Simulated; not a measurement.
# Sc2Fe2O6, a composed functional +U: a self-consistent calculation at fixed positions

Program: an electronic-structure code (development build), plane waves with its own PAW datasets. The cell is strained, with displaced atoms. It was generated, and needn't be a real material.

## Input

Lengths are in Å, energies in eV and positions fractional. Keys for the starting density, mixing and convergence are left out.

```yaml
crystal:
  lattice:
    - [2.587782, 4.426361, -0.019834]
    - [-2.665601, 4.47129, -0.002381]
    - [0.010339, -2.977345, 4.614446]
  atoms:
    - { symbol: Sc, position: [0.230066, 0.197385, 0.626034] }
    - { symbol: Sc, position: [0.732588, 0.700055, 0.125191] }
    - { symbol: Fe, position: [0.001269, 0.011755, 0.003047] }
    - { symbol: Fe, position: [0.504522, 0.500446, 0.498996] }
    - { symbol: O, position: [0.141139, 0.400641, 0.329018] }
    - { symbol: O, position: [0.79172, 0.132488, 0.330698] }
    - { symbol: O, position: [0.397213, 0.786709, 0.29489] }
    - { symbol: O, position: [0.308871, 0.884243, 0.812826] }
    - { symbol: O, position: [0.905205, 0.614572, 0.809386] }
    - { symbol: O, position: [0.620943, 0.298565, 0.815817] }
kpoints:
  mp_grid: { grid: [4, 4, 4], shift: [0.5, 0.0, 0.0] }
magnetization:
  spin_polarized: false
scf:
  occupations: { method: fermi_dirac, width: 0.0134 }
  lower_state_search: "off"
hamiltonian:
  pseudopotentials: { kind: paw }
  xc:
    exchange: { pbe: { weight: 1.0, kappa: 0.849, mu: 0.2126 } }
    correlation: lda
  hubbard:
    projectors: all-electron-ortho-atomic
    sites: [{ species: Fe, l: d, u: 3.89, j: 0.55 }]
basis:
  ecutwfc: 420
```

## Result

- Free energy: -16777.5815 eV per cell, -1677.7582 eV per atom (its zero depends on the PAW datasets)
- Energy extrapolated to zero smearing: -16777.5805 eV per cell
- Valence electrons: 90
- k-points at the start of the run: 32
- Spin: not polarised

Electrons near each atom are the smooth valence density's integral over a sphere (radii in Å: Sc 1.40, Fe 1.40, O 0.95). The spheres may overlap, only waves up to 11 Å⁻¹ are summed, and the values aren't ionic charges.

| Atom | Electrons |
|---|---|
| Sc 1 | 10.11 |
| Sc 2 | 10.06 |
| Fe 3 | 15.92 |
| Fe 4 | 16.22 |
| O 5 | 5.77 |
| O 6 | 5.74 |
| O 7 | 5.72 |
| O 8 | 5.73 |
| O 9 | 5.73 |
| O 10 | 5.77 |

Eigenvalues of the Hubbard occupation matrices (for one spin):

- Fe 3 3d: 0.21 0.22 0.88 0.94 0.97
- Fe 4 3d: 0.33 0.36 0.48 0.99 0.99

Long-wave Fourier components of the smooth valence density, as the integral over the cell of the density times exp(-iG·r), in electrons:

| h k l | d, Å | Re | Im |
|---|---|---|---|
| 0 0 1 | 4.607 | -0.40 | 0.04 |
| 0 1 0 | 4.333 | -0.97 | -0.77 |
| 1 0 0 | 4.259 | -0.69 | -0.20 |
| 1 1 -1 | 4.241 | -0.28 | -0.74 |
| 0 1 -1 | 3.799 | 14.2 | 10.2 |
| 1 0 -1 | 3.779 | 15.4 | 11.0 |
| 1 1 0 | 3.732 | 14.5 | -10.3 |
| 0 1 1 | 2.758 | 23.8 | 10.0 |
| 1 1 -2 | 2.736 | 24.3 | -10.4 |
| 1 0 1 | 2.727 | 24.2 | 8.43 |
| 1 -1 0 | 2.626 | 19.7 | -1.21 |
| 1 2 -1 | 2.602 | 20.7 | -1.78 |
| 2 1 -1 | 2.563 | 19.7 | -3.24 |
| 1 0 -2 | 2.363 | 1.56 | 1.22 |

This state isn't known to be the ground state. Spin polarisation was switched off, and a magnetic state may lie much lower.
